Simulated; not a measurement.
# Na2Fe2F5, PBE: a self-consistent calculation at fixed positions

Program: an electronic-structure code (development build), plane waves with its own PAW datasets. The cell is a crystal's, with a point defect. It was generated, and needn't be a real material.

## Input

Lengths are in Å, energies in eV and positions fractional. Keys for the starting density, mixing and convergence are left out.

```yaml
crystal:
  lattice:
    - [3.157042, 0.015453, 0.041902]
    - [1.553383, -5.088537, 0.04109]
    - [-0.099606, 0.029429, -7.515952]
  atoms:
    - { symbol: Na, position: [0.758925, 0.516936, 0.755095] }
    - { symbol: Na, position: [0.26999, 0.481617, 0.261837] }
    - { symbol: Fe, position: [0.983157, 0.996912, 0.995675], spin: 4.0 }
    - { symbol: Fe, position: [0.030035, 0.990219, 0.494159], spin: 4.0 }
    - { symbol: F, position: [0.112864, 0.827184, 0.756979] }
    - { symbol: F, position: [0.928165, 0.148863, 0.246235] }
    - { symbol: F, position: [0.38091, 0.247962, 0.562746] }
    - { symbol: F, position: [0.36608, 0.2665, 0.944357] }
    - { symbol: F, position: [0.613271, 0.719324, 0.441479] }
kpoints:
  mp_grid: { grid: [6, 4, 3], shift: [0.0, 0.0, 0.0] }
magnetization:
  spin_polarized: true
  magnetic_field: 57.36
scf:
  occupations: { method: fermi_dirac }
hamiltonian:
  pseudopotentials: { kind: paw }
  xc: pbe
basis:
  ecutwfc: 420
```

## Result

- Free energy: -15979.1322 eV per cell, -1775.4591 eV per atom (its zero depends on the PAW datasets)
- Energy extrapolated to zero smearing: -15979.0471 eV per cell
- Valence electrons: 85
- k-points at the start of the run: 38
- Spin: collinear
- Total spin moment of the cell: about 7.1 μB

Electrons near each atom are the smooth valence density's integral over a sphere (radii in Å: Na 1.40, Fe 1.40, F 0.96). The spheres may overlap, only waves up to 11 Å⁻¹ are summed, and the values aren't ionic charges. The spin moments are the program's own, from other spheres that don't overlap.

| Atom | Electrons | Spin moment, μB |
|---|---|---|
| Na 1 | 8.35 | 0.00 |
| Na 2 | 8.32 | -0.01 |
| Fe 3 | 15.29 | 3.03 |
| Fe 4 | 15.35 | 3.29 |
| F 5 | 6.73 | 0.06 |
| F 6 | 6.73 | 0.07 |
| F 7 | 6.71 | 0.07 |
| F 8 | 6.70 | 0.05 |
| F 9 | 6.71 | 0.07 |

Long-wave Fourier components of the smooth valence density, as its integral over the cell times exp(-iG·r), in electrons:

| h k l | d, Å | Re | Im |
|---|---|---|---|
| 0 0 1 | 7.514 | -6.05 | 2.37 |
| 0 1 0 | 5.096 | 17.2 | -4.96 |
| 0 1 -1 | 4.233 | 6.42 | -5.32 |
| 0 1 1 | 4.202 | -4.30 | -6.77 |
| 0 0 2 | 3.757 | 12.1 | 7.01 |
| 0 1 -2 | 3.036 | 33.5 | -2.43 |
| 1 0 0 | 3.023 | 19.1 | -6.38 |
| 0 1 2 | 3.012 | 24.3 | -4.50 |
| 1 1 0 | 3.006 | 21.1 | 2.83 |
| 1 0 -1 | 2.828 | 7.78 | 1.12 |
| 1 1 -1 | 2.818 | -1.18 | 9.24 |
| 1 0 1 | 2.783 | 1.17 | -0.76 |
| 1 1 1 | 2.765 | 6.61 | 3.81 |
| 0 2 0 | 2.548 | 13.8 | 0.25 |

This state isn't known to be the ground state.
